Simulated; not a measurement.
# Ca2Ni2Ge2H2, PBE with spin-orbit coupling: a self-consistent calculation at fixed positions

Program: an electronic-structure code (development build), plane waves with its own PAW datasets. The cell is strained, with displaced atoms. It was generated, and needn't be a real material.

## Input

Lengths are in Å, energies in eV and positions fractional. Keys for the starting density, mixing and convergence are left out.

```yaml
crystal:
  lattice:
    - [3.998307, -0.036563, 0.059146]
    - [-0.036563, 3.852456, -0.109091]
    - [0.114708, -0.211573, 7.696487]
  atoms:
    - { symbol: Ca, position: [0.254144, 0.258236, 0.145113] }
    - { symbol: Ca, position: [0.770071, 0.759184, 0.847987] }
    - { symbol: Ni, position: [0.747728, 0.259074, 0.503609], spin: 2, spin_axis: [0.0149, -0.02748, 0.99951] }
    - { symbol: Ni, position: [0.236065, 0.747946, 0.492884], spin: 2, spin_axis: [0.0149, -0.02748, 0.99951] }
    - { symbol: Ge, position: [0.250216, 0.236888, 0.661881] }
    - { symbol: Ge, position: [0.762188, 0.747903, 0.339676] }
    - { symbol: H, position: [0.748488, 0.239275, 0.997674] }
    - { symbol: H, position: [0.256947, 0.74567, 0.999683] }
kpoints:
  mp_grid: { grid: [5, 5, 3], shift: [0.0, 0.0, 0.5] }
magnetization:
  noncollinear: true
  spin_orbit: true
scf:
  occupations: { method: fermi_dirac, width: 0.1167 }
hamiltonian:
  pseudopotentials: { kind: paw_fr }
  xc: pbe
basis:
  ecutwfc: 420
```

## Result

- Free energy: -23939.7442 eV per cell, -2992.4680 eV per atom (its zero depends on the PAW datasets)
- Energy extrapolated to zero smearing: -23939.6714 eV per cell
- Valence electrons: 86
- k-points at the start of the run: 75
- Spin: spinor wavefunctions, with every site's spin moment under 0.01 μB

Electrons near each atom are the smooth valence density's integral over a sphere (radii in Å: Ca 1.40, Ni 1.38, Ge 1.40, H 0.66). The spheres may overlap, only waves up to 11 Å⁻¹ are summed, and the values aren't ionic charges.

| Atom | Electrons |
|---|---|
| Ca 1 | 8.51 |
| Ca 2 | 8.52 |
| Ni 3 | 17.90 |
| Ni 4 | 17.93 |
| Ge 5 | 13.26 |
| Ge 6 | 13.28 |
| H 7 | 0.67 |
| H 8 | 0.67 |

Long-wave Fourier components of the smooth valence density, as its integral over the cell times exp(-iG·r), in electrons:

| h k l | d, Å | Re | Im |
|---|---|---|---|
| 0 0 1 | 7.685 | -35.6 | -0.06 |
| 1 0 0 | 3.997 | 2.61 | -0.03 |
| 0 1 0 | 3.848 | -0.23 | 0.06 |
| 0 0 2 | 3.842 | 18.2 | 0.61 |
| 1 0 1 | 3.588 | 5.50 | -0.35 |
| 0 1 -1 | 3.519 | -7.95 | -1.75 |
| 1 0 -1 | 3.505 | -7.84 | -0.42 |
| 0 1 1 | 3.367 | 9.21 | 1.04 |
| 1 0 2 | 2.811 | -24.6 | 1.37 |
| 0 1 -2 | 2.797 | 27.3 | -0.08 |
| 1 -1 0 | 2.796 | 1.34 | -3.68 |
| 1 1 0 | 2.748 | -1.18 | 1.99 |
| 1 0 -2 | 2.731 | 24.9 | -1.65 |
| 1 -1 1 | 2.680 | 21.0 | 3.14 |

This state isn't known to be the ground state.
